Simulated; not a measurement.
# CsO2H2, a composed functional: a self-consistent calculation at fixed positions

Program: an electronic-structure code (development build), plane waves with its own PAW datasets. The system is an isolated atom, molecule or cluster in a periodic box.

## Input

Lengths are in Å, energies in eV and positions fractional. Keys for the starting density, mixing and convergence are left out.

```yaml
crystal:
  lattice:
    - [14.473279, 0.0, 0.0]
    - [0.0, 14.473279, 0.0]
    - [0.0, 0.0, 14.473279]
  atoms:
    - { symbol: Cs, position: [0.5, 0.5, 0.5], spin: 0.3333 }
    - { symbol: O, position: [0.676155265, 0.5, 0.622204284], spin: 0.3333 }
    - { symbol: H, position: [0.664773899, 0.5, 0.688308678] }
    - { symbol: O, position: [0.323844735, 0.5, 0.622204284], spin: 0.3333 }
    - { symbol: H, position: [0.335226101, 0.5, 0.688308678] }
kpoints:
  mp_grid: { grid: [1, 1, 1], shift: [0, 0, 0] }
magnetization:
  spin_polarized: true
scf:
  occupations: { method: fermi_dirac, width: 0.0146 }
hamiltonian:
  pseudopotentials: { kind: paw }
  xc:
    exchange: pbe
    correlation: pbe
    exx: { coeff: 0.282, omega: 0.155 }
basis:
  ecutwfc: 420
```

## Result

- Free energy: -6839.5604 eV per cell, -1367.9121 eV per atom (its zero depends on the PAW datasets)
- Energy extrapolated to zero smearing: -6839.5603 eV per cell
- Valence electrons: 23
- k-points at the start of the run: 1
- Spin: collinear
- Total spin moment of the cell: about 1.0 μB

Electrons near each atom are the smooth valence density's integral over a sphere (radii in Å: Cs 1.40, O 0.95, H 0.66). The spheres may overlap, only waves up to 11 Å⁻¹ are summed, and the values aren't ionic charges. The spin moments are the program's own, from other spheres that don't overlap.

| Atom | Electrons | Spin moment, μB |
|---|---|---|
| Cs 1 | 6.67 | 0.00 |
| O 2 | 5.65 | 0.17 |
| H 3 | 1.06 | 0.00 |
| O 4 | 5.65 | 0.17 |
| H 5 | 1.06 | 0.00 |

Long-wave Fourier components of the smooth valence density, as its integral over the cell times exp(-iG·r), in electrons:

| h k l | d, Å | Re | Im |
|---|---|---|---|
| 0 0 1 | 14.473 | -17.8 | 10.4 |
| 0 1 0 | 14.473 | -22.4 | 0.00 |
| 1 0 0 | 14.473 | -14.4 | 0.00 |
| 0 1 1 | 10.234 | 17.3 | -10.2 |
| 0 1 -1 | 10.234 | 17.3 | 10.2 |
| 1 0 1 | 10.234 | 11.9 | -4.65 |
| 1 0 -1 | 10.234 | 11.9 | 4.65 |
| 1 1 0 | 10.234 | 14.0 | 0.00 |
| 1 -1 0 | 10.234 | 14.0 | 0.00 |
| 1 1 1 | 8.356 | -11.6 | 4.56 |
| 1 1 -1 | 8.356 | -11.6 | -4.56 |
| 1 -1 1 | 8.356 | -11.6 | 4.56 |
| 1 -1 -1 | 8.356 | -11.6 | -4.56 |
| 0 0 2 | 7.237 | 6.41 | -13.4 |

This state isn't known to be the ground state.
